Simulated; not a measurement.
# Cr2N2, a composed functional: a self-consistent calculation at fixed positions

Program: an electronic-structure code (development build), plane waves with its own PAW datasets. The cell is strained, with displaced atoms. It was generated, and needn't be a real material.

## Input

Lengths are in Å, energies in eV and positions fractional. Keys for the starting density, mixing and convergence are left out.

```yaml
crystal:
  lattice:
    - [-2.041639, 0.019344, 2.068766]
    - [2.102409, 0.010796, 2.129535]
    - [-0.008548, 4.21562, 0.03014]
  atoms:
    - { symbol: Cr, position: [0.933097, 0.036911, 0.042594] }
    - { symbol: Cr, position: [0.4805, 0.551556, 0.498345] }
    - { symbol: "N", position: [0.96343, 0.015171, 0.536583] }
    - { symbol: "N", position: [0.602331, 0.4889, 0.016897] }
kpoints:
  mp_grid: { grid: [4, 4, 3], shift: [0, 0, 0] }
magnetization:
  spin_polarized: false
scf:
  occupations: { method: fermi_dirac }
hamiltonian:
  pseudopotentials: { kind: paw }
  xc:
    exchange: pbe
    correlation: pbe
    exx: [{ coeff: 0.238, omega: 0.813 }, { coeff: 0.037 }]
basis:
  ecutwfc: 420
```

## Result

The hybrid ran on the mesh above. Its free energy and density were then corrected to a 6×6×4 mesh, by adding the change that a PBE run showed between the two meshes.

- Free energy: -7520.0112 eV per cell, -1880.0028 eV per atom (its zero depends on the PAW datasets)
- Valence electrons: 38
- k-points at the start of the run: 26
- Spin: not polarised

Electrons near each atom are the smooth valence density's integral over a sphere (radii in Å: Cr 1.40, N 1.02). The spheres may overlap, only waves up to 11 Å⁻¹ are summed, and the values aren't ionic charges.

| Atom | Electrons |
|---|---|
| Cr 1 | 14.66 |
| Cr 2 | 13.95 |
| N 3 | 4.97 |
| N 4 | 5.19 |

Long-wave Fourier components of the smooth valence density, as its integral over the cell times exp(-iG·r), in electrons:

| h k l | d, Å | Re | Im |
|---|---|---|---|
| 0 0 1 | 4.215 | -0.34 | -2.59 |
| 0 1 0 | 2.992 | 0.22 | 0.28 |
| 1 0 0 | 2.906 | -0.16 | 5.44 |
| 0 1 1 | 2.448 | 9.26 | -5.39 |
| 0 1 -1 | 2.432 | 10.1 | -3.26 |
| 1 0 1 | 2.407 | 10.9 | 4.20 |
| 1 0 -1 | 2.378 | 9.08 | 6.08 |
| 0 0 2 | 2.108 | 17.1 | -4.88 |
| 1 1 0 | 2.098 | 17.7 | -1.02 |
| 1 -1 0 | 2.071 | 15.3 | 6.36 |
| 1 1 1 | 1.889 | -0.31 | -0.33 |
| 1 1 -1 | 1.868 | -0.55 | 2.52 |
| 1 -1 1 | 1.862 | -0.36 | -1.90 |
| 1 -1 -1 | 1.856 | -1.88 | 0.31 |

This state isn't known to be the ground state.
